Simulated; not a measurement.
# OsCaBa2O6, r2SCAN: a self-consistent calculation at fixed positions

Program: an electronic-structure code (development build), plane waves with its own PAW datasets. The cell is a known structure type with other elements put in, at an estimated volume. It was generated, and needn't be a real material.

## Input

Lengths are in Å, energies in eV and positions fractional. Keys for the starting density, mixing and convergence are left out.

```yaml
crystal:
  lattice:
    - [0.0, 4.24215634, 4.24215634]
    - [4.24215634, 0.0, 4.24215634]
    - [4.24215634, 4.24215634, 0.0]
  atoms:
    - { symbol: Os, position: [0.0, 0.0, 0.0], spin: 2.0 }
    - { symbol: Ca, position: [0.5, 0.5, 0.5] }
    - { symbol: Ba, position: [0.25, 0.25, 0.25] }
    - { symbol: Ba, position: [0.75, 0.75, 0.75] }
    - { symbol: O, position: [0.768731256, 0.231268744, 0.231268744] }
    - { symbol: O, position: [0.231268744, 0.768731256, 0.768731256] }
    - { symbol: O, position: [0.231268744, 0.768731256, 0.231268744] }
    - { symbol: O, position: [0.768731256, 0.231268744, 0.768731256] }
    - { symbol: O, position: [0.231268744, 0.231268744, 0.768731256] }
    - { symbol: O, position: [0.768731256, 0.768731256, 0.231268744] }
kpoints:
  mp_grid: { grid: [4, 4, 4], shift: [0.0, 0.0, 0.0] }
magnetization:
  spin_polarized: true
scf:
  occupations: { method: fermi_dirac, width: 0.0492 }
hamiltonian:
  pseudopotentials: { kind: paw }
  xc: r2scan
basis:
  ecutwfc: 500
```

## Result

- Free energy: -28569.2891 eV per cell, -2856.9289 eV per atom (its zero depends on the PAW datasets)
- Energy extrapolated to zero smearing: -28569.2685 eV per cell
- Valence electrons: 82
- k-points at the start of the run: 8
- Spin: collinear
- Total spin moment of the cell: about 2.0 μB

Electrons near each atom are the smooth valence density's integral over a sphere (radii in Å: Os 1.40, Ca 1.40, Ba 1.40, O 0.95). The spheres may overlap, only waves up to 11 Å⁻¹ are summed, and the values aren't ionic charges. The spin moments are the program's own, from other spheres that don't overlap.

| Atom | Electrons | Spin moment, μB |
|---|---|---|
| Os 1 | 15.41 | 0.94 |
| Ca 2 | 8.75 | 0.01 |
| Ba 3 | 7.32 | 0.01 |
| Ba 4 | 7.32 | 0.01 |
| O 5 | 5.70 | 0.07 |
| O 6 | 5.70 | 0.07 |
| O 7 | 5.70 | 0.07 |
| O 8 | 5.70 | 0.07 |
| O 9 | 5.70 | 0.07 |
| O 10 | 5.70 | 0.07 |

Long-wave Fourier components of the smooth valence density, as its integral over the cell times exp(-iG·r), in electrons:

| h k l | d, Å | Re | Im |
|---|---|---|---|
| 0 0 1 | 4.898 | 8.53 | 0.00 |
| 0 1 0 | 4.898 | 8.53 | 0.00 |
| 1 0 0 | 4.898 | 8.53 | 0.00 |
| 1 1 1 | 4.898 | 8.53 | 0.00 |
| 0 1 1 | 4.242 | 18.5 | 0.00 |
| 1 0 1 | 4.242 | 18.5 | 0.00 |
| 1 1 0 | 4.242 | 18.5 | 0.00 |
| 0 1 -1 | 3.000 | 12.6 | 0.00 |
| 1 0 -1 | 3.000 | 12.6 | 0.00 |
| 1 1 2 | 3.000 | 12.6 | 0.00 |
| 1 -1 0 | 3.000 | 12.6 | 0.00 |
| 1 2 1 | 3.000 | 12.6 | 0.00 |
| 2 1 1 | 3.000 | 12.6 | 0.00 |
| 0 1 2 | 2.558 | 1.58 | 0.00 |

This state isn't known to be the ground state.
